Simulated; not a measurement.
# C2H2, a composed functional: a self-consistent calculation at fixed positions

Program: an electronic-structure code (development build), plane waves with its own PAW datasets. The system is an isolated atom, molecule or cluster in a periodic box.

## Input

Lengths are in Å, energies in eV and positions fractional. Keys for the starting density, mixing and convergence are left out.

```yaml
crystal:
  lattice:
    - [8.964331, 0.0, 0.0]
    - [0.0, 8.72887, 0.0]
    - [0.0, 0.0, 11.279081]
  atoms:
    - { symbol: C, position: [0.523232763, 0.475694167, 0.453529706], spin: 0.5 }
    - { symbol: C, position: [0.483959774, 0.518968296, 0.552147379], spin: 0.5 }
    - { symbol: H, position: [0.544902648, 0.439237927, 0.364502746] }
    - { symbol: H, position: [0.455097352, 0.560762073, 0.635497254] }
kpoints:
  mp_grid: { grid: [1, 1, 1], shift: [0.0, 0.0, 0.0] }
magnetization:
  spin_polarized: true
scf:
  occupations: { method: fermi_dirac }
hamiltonian:
  pseudopotentials: { kind: paw }
  xc: { exchange: r2scan, correlation: pbe }
basis:
  ecutwfc: 500
total_charge: -1
```

## Result

- Free energy: -534.6033 eV per cell, -133.6508 eV per atom (its zero depends on the PAW datasets)
- Energy extrapolated to zero smearing: -534.5941 eV per cell
- Valence electrons: 11
- k-points at the start of the run: 1
- Spin: collinear, with every site's spin moment under 0.01 μB

Electrons near each atom are the smooth valence density's integral over a sphere (radii in Å: C 1.06, H 0.66). The spheres may overlap, only waves up to 11 Å⁻¹ are summed, and the values aren't ionic charges.

| Atom | Electrons |
|---|---|
| C 1 | 4.45 |
| C 2 | 4.48 |
| H 3 | 0.85 |
| H 4 | 0.90 |

Long-wave Fourier components of the smooth valence density, as its integral over the cell times exp(-iG·r), in electrons:

| h k l | d, Å | Re | Im |
|---|---|---|---|
| 0 0 1 | 11.279 | -8.50 | 0.13 |
| 1 0 0 | 8.964 | -9.17 | 0.17 |
| 0 1 0 | 8.729 | -9.08 | -0.13 |
| 1 0 1 | 7.018 | 8.58 | -0.30 |
| 1 0 -1 | 7.018 | 7.45 | -0.03 |
| 0 1 1 | 6.903 | 7.26 | -0.01 |
| 0 1 -1 | 6.903 | 8.64 | 0.25 |
| 1 1 0 | 6.254 | 8.70 | -0.04 |
| 1 -1 0 | 6.254 | 8.17 | -0.27 |
| 0 0 2 | 5.639 | 5.66 | -0.21 |
| 1 1 1 | 5.469 | -7.46 | 0.16 |
| 1 1 -1 | 5.469 | -7.71 | -0.08 |
| 1 -1 1 | 5.469 | -8.32 | 0.40 |
| 1 -1 -1 | 5.469 | -6.04 | 0.12 |

This state isn't known to be the ground state.
